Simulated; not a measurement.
# F3VK, r2SCANh: a self-consistent calculation at fixed positions

Program: an electronic-structure code (development build), plane waves with its own PAW datasets. The cell is a crystal's, with a point defect. It was generated, and needn't be a real material.

## Input

Lengths are in Å, energies in eV and positions fractional. Keys for the starting density, mixing and convergence are left out.

```yaml
crystal:
  lattice:
    - [4.132881, 0.126001, -0.024215]
    - [0.126001, 4.122553, 0.048264]
    - [-0.024215, 0.048264, 4.179641]
  atoms:
    - { symbol: F, position: [0.517283, 0.517994, 0.4938] }
    - { symbol: V, position: [0.481922, 0.509649, 0.035914], spin: 2.0 }
    - { symbol: F, position: [0.996707, 0.497149, 0.509245] }
    - { symbol: F, position: [0.493162, 0.027503, 0.476793] }
    - { symbol: K, position: [0.972106, 0.953008, 0.015345] }
kpoints:
  mp_grid: { grid: [3, 3, 3], shift: [0, 0, 0] }
magnetization:
  spin_polarized: true
scf:
  occupations: { method: fermi_dirac }
hamiltonian:
  pseudopotentials: { kind: paw }
  xc: r2scanh
basis:
  ecutwfc: 500
```

## Result

The hybrid ran on the mesh above. Its free energy and density were then corrected to a 4×5×4 mesh, by adding the change that an r2SCAN run showed between the two meshes.

- Free energy: -6884.5207 eV per cell, -1376.9041 eV per atom (its zero depends on the PAW datasets)
- Valence electrons: 43
- k-points at the start of the run: 14
- Spin: collinear
- Total spin moment of the cell: about 3.0 μB

Electrons near each atom are the smooth valence density's integral over a sphere (radii in Å: F 0.96, V 1.40, K 1.40). The spheres may overlap, only waves up to 11 Å⁻¹ are summed, and the values aren't ionic charges. The spin moments are the program's own, from other spheres that don't overlap.

| Atom | Electrons | Spin moment, μB |
|---|---|---|
| F 1 | 6.77 | -0.12 |
| V 2 | 11.76 | 2.15 |
| F 3 | 6.69 | -0.05 |
| F 4 | 6.69 | -0.03 |
| K 5 | 7.89 | 0.05 |

Long-wave Fourier components of the smooth valence density, as its integral over the cell times exp(-iG·r), in electrons:

| h k l | d, Å | Re | Im |
|---|---|---|---|
| 0 0 1 | 4.178 | -3.11 | -3.68 |
| 1 0 0 | 4.127 | -9.67 | 0.51 |
| 0 1 0 | 4.116 | -10.0 | 1.95 |
| 1 1 0 | 3.008 | 7.10 | 2.04 |
| 0 1 1 | 2.968 | 2.37 | 2.86 |
| 1 0 -1 | 2.955 | 2.42 | -3.24 |
| 1 0 1 | 2.918 | 2.08 | 2.24 |
| 0 1 -1 | 2.898 | 1.95 | 1.81 |
| 1 -1 0 | 2.829 | 7.28 | -0.31 |
| 1 1 1 | 2.451 | 15.8 | 1.11 |
| 1 1 -1 | 2.432 | 15.1 | 4.53 |
| 1 -1 -1 | 2.370 | 15.0 | 3.36 |
| 1 -1 1 | 2.316 | 14.9 | -0.01 |
| 0 0 2 | 2.089 | 21.1 | -2.30 |

This state isn't known to be the ground state. A hybrid can settle in a wrong state on a partly filled d or f shell, so these values are doubtful.
